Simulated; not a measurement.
# PdO2Ag2, r2SCAN +U: a self-consistent calculation at fixed positions

Program: an electronic-structure code (development build), plane waves with its own PAW datasets. The cell is a slab in vacuum. It was generated, and needn't be a real material.

## Input

Lengths are in Å, energies in eV and positions fractional. Keys for the starting density, mixing and convergence are left out.

```yaml
crystal:
  lattice:
    - [5.382988, 0.0, 0.0]
    - [0.512371, 2.929185, 0.0]
    - [0.0, 0.0, 20.27146472]
  atoms:
    - { symbol: Pd, position: [0.242344, 0.926515, 0.54866378], spin: 1.0 }
    - { symbol: O, position: [0.48036, 0.29698, 0.52343631] }
    - { symbol: O, position: [0.034657, 0.518122, 0.58069138] }
    - { symbol: Ag, position: [0.34873, 0.321773, 0.41930863] }
    - { symbol: Ag, position: [0.85211, 0.578933, 0.47772894] }
kpoints:
  mp_grid: { grid: [4, 6, 1], shift: [0.5, 0.0, 0.0] }
magnetization:
  spin_polarized: true
scf:
  occupations: { method: cold, width: 0.0283 }
hamiltonian:
  pseudopotentials: { kind: paw }
  xc: r2scan
  hubbard:
    projectors: all-electron-ortho-atomic
    sites: [{ species: Pd, l: d, u_eff: 2.42 }]
efield:
  axis: 3
  dipole_correction: true
basis:
  ecutwfc: 500
```

## Result

- Free energy: -23323.4750 eV per cell, -4664.6950 eV per atom (its zero depends on the PAW datasets)
- Energy extrapolated to zero smearing: -23323.4750 eV per cell
- Valence electrons: 68
- k-points at the start of the run: 12
- Spin: collinear
- Total spin moment of the cell: about 0.8 μB

Electrons near each atom are the smooth valence density's integral over a sphere (radii in Å: Pd 1.40, O 0.95, Ag 1.40). The spheres may overlap, only waves up to 11 Å⁻¹ are summed, and the values aren't ionic charges. The spin moments are the program's own, from other spheres that don't overlap.

| Atom | Electrons | Spin moment, μB |
|---|---|---|
| Pd 1 | 17.80 | 0.19 |
| O 2 | 5.62 | 0.19 |
| O 3 | 5.58 | 0.28 |
| Ag 4 | 17.93 | 0.03 |
| Ag 5 | 17.90 | 0.03 |

Eigenvalues of the Hubbard occupation matrices (spin up; spin down):

- Pd 1 4d: 0.51 0.92 0.98 0.99 0.99; 0.52 0.82 0.92 0.96 0.98

Long-wave Fourier components of the smooth valence density, as its integral over the cell times exp(-iG·r), in electrons:

| h k l | d, Å | Re | Im |
|---|---|---|---|
| 0 0 1 | 20.271 | -63.1 | -2.57 |
| 0 0 2 | 10.136 | 49.9 | 3.90 |
| 0 0 3 | 6.757 | -32.0 | -3.35 |
| 1 0 0 | 5.303 | 0.99 | -17.3 |
| 1 0 1 | 5.130 | -0.82 | 20.0 |
| 1 0 -1 | 5.130 | -1.99 | 9.53 |
| 0 0 4 | 5.068 | 13.8 | 1.13 |
| 1 0 2 | 4.698 | 0.39 | -16.4 |
| 1 0 -2 | 4.698 | 4.62 | 0.55 |
| 1 0 3 | 4.171 | 1.21 | 7.23 |
| 1 0 -3 | 4.171 | -8.91 | -9.67 |
| 0 0 5 | 4.054 | 0.68 | 1.89 |
| 1 0 4 | 3.664 | -4.25 | 5.13 |
| 1 0 -4 | 3.664 | 14.1 | 15.2 |

This state isn't known to be the ground state.
